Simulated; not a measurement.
# Cr2O2Br2, a composed functional: a self-consistent calculation at fixed positions

Program: an electronic-structure code (development build), plane waves with its own PAW datasets. The cell matches entry 1534386 of the Crystallography Open Database, at 1.010 times its volume per atom.

## Input

Lengths are in Å, energies in eV and positions fractional. Keys for the starting density, mixing and convergence are left out.

```yaml
crystal:
  lattice:
    - [3.87582, 0.0, 0.0]
    - [0.0, 3.242726, 0.0]
    - [0.0, 0.0, 8.387744]
  atoms:
    - { symbol: Cr, position: [0.25, 0.25, 0.102], spin: 3.0 }
    - { symbol: Cr, position: [0.75, 0.75, 0.898], spin: 3.0 }
    - { symbol: O, position: [0.25, 0.75, 0.965], spin: 0.0 }
    - { symbol: O, position: [0.75, 0.25, 0.035], spin: 0.0 }
    - { symbol: Br, position: [0.25, 0.75, 0.32], spin: 0.0 }
    - { symbol: Br, position: [0.75, 0.25, 0.68], spin: 0.0 }
kpoints:
  mp_grid: { grid: [3, 3, 1], shift: [0, 0, 0] }
magnetization:
  spin_polarized: true
scf:
  occupations: { method: fermi_dirac, width: 0.0204 }
hamiltonian:
  pseudopotentials: { kind: paw }
  xc: { exchange: pbe, correlation: pbe, exx: { coeff: 0.185 } }
basis:
  ecutwfc: 420
```

## Result

The hybrid ran on the mesh above. Its free energy and density were then corrected to a 5×6×2 mesh, by adding the change that a PBE run showed between the two meshes.

- Free energy: -13462.4096 eV per cell, -2243.7349 eV per atom (its zero depends on the PAW datasets)
- Valence electrons: 54
- k-points at the start of the run: 4
- Spin: collinear
- Total spin moment of the cell: about 6.0 μB

Electrons near each atom are the smooth valence density's integral over a sphere (radii in Å: Cr 1.40, O 0.95, Br 1.40). The spheres may overlap, only waves up to 11 Å⁻¹ are summed, and the values aren't ionic charges. The spin moments are the program's own, from other spheres that don't overlap.

| Atom | Electrons | Spin moment, μB |
|---|---|---|
| Cr 1 | 13.76 | 2.47 |
| Cr 2 | 13.76 | 2.47 |
| O 3 | 5.79 | 0.01 |
| O 4 | 5.79 | 0.01 |
| Br 5 | 6.20 | -0.02 |
| Br 6 | 6.20 | -0.02 |

Long-wave Fourier components of the smooth valence density, as its integral over the cell times exp(-iG·r), in electrons:

| h k l | d, Å | Re | Im |
|---|---|---|---|
| 0 0 1 | 8.388 | 26.9 | 0.00 |
| 0 0 2 | 4.194 | 9.89 | 0.00 |
| 1 0 1 | 3.518 | -16.6 | 0.00 |
| 1 0 -1 | 3.518 | 16.6 | 0.00 |
| 0 1 1 | 3.025 | -7.78 | 0.00 |
| 0 1 -1 | 3.025 | 7.78 | 0.00 |
| 1 0 2 | 2.846 | -9.64 | 0.00 |
| 1 0 -2 | 2.846 | 9.64 | 0.00 |
| 0 0 3 | 2.796 | 5.49 | 0.00 |
| 0 1 2 | 2.565 | -22.4 | 0.00 |
| 0 1 -2 | 2.565 | 22.4 | 0.00 |
| 1 1 0 | 2.487 | -4.74 | 0.00 |
| 1 -1 0 | 2.487 | 4.74 | 0.00 |
| 1 1 1 | 2.385 | -6.60 | 0.00 |

This state isn't known to be the ground state.
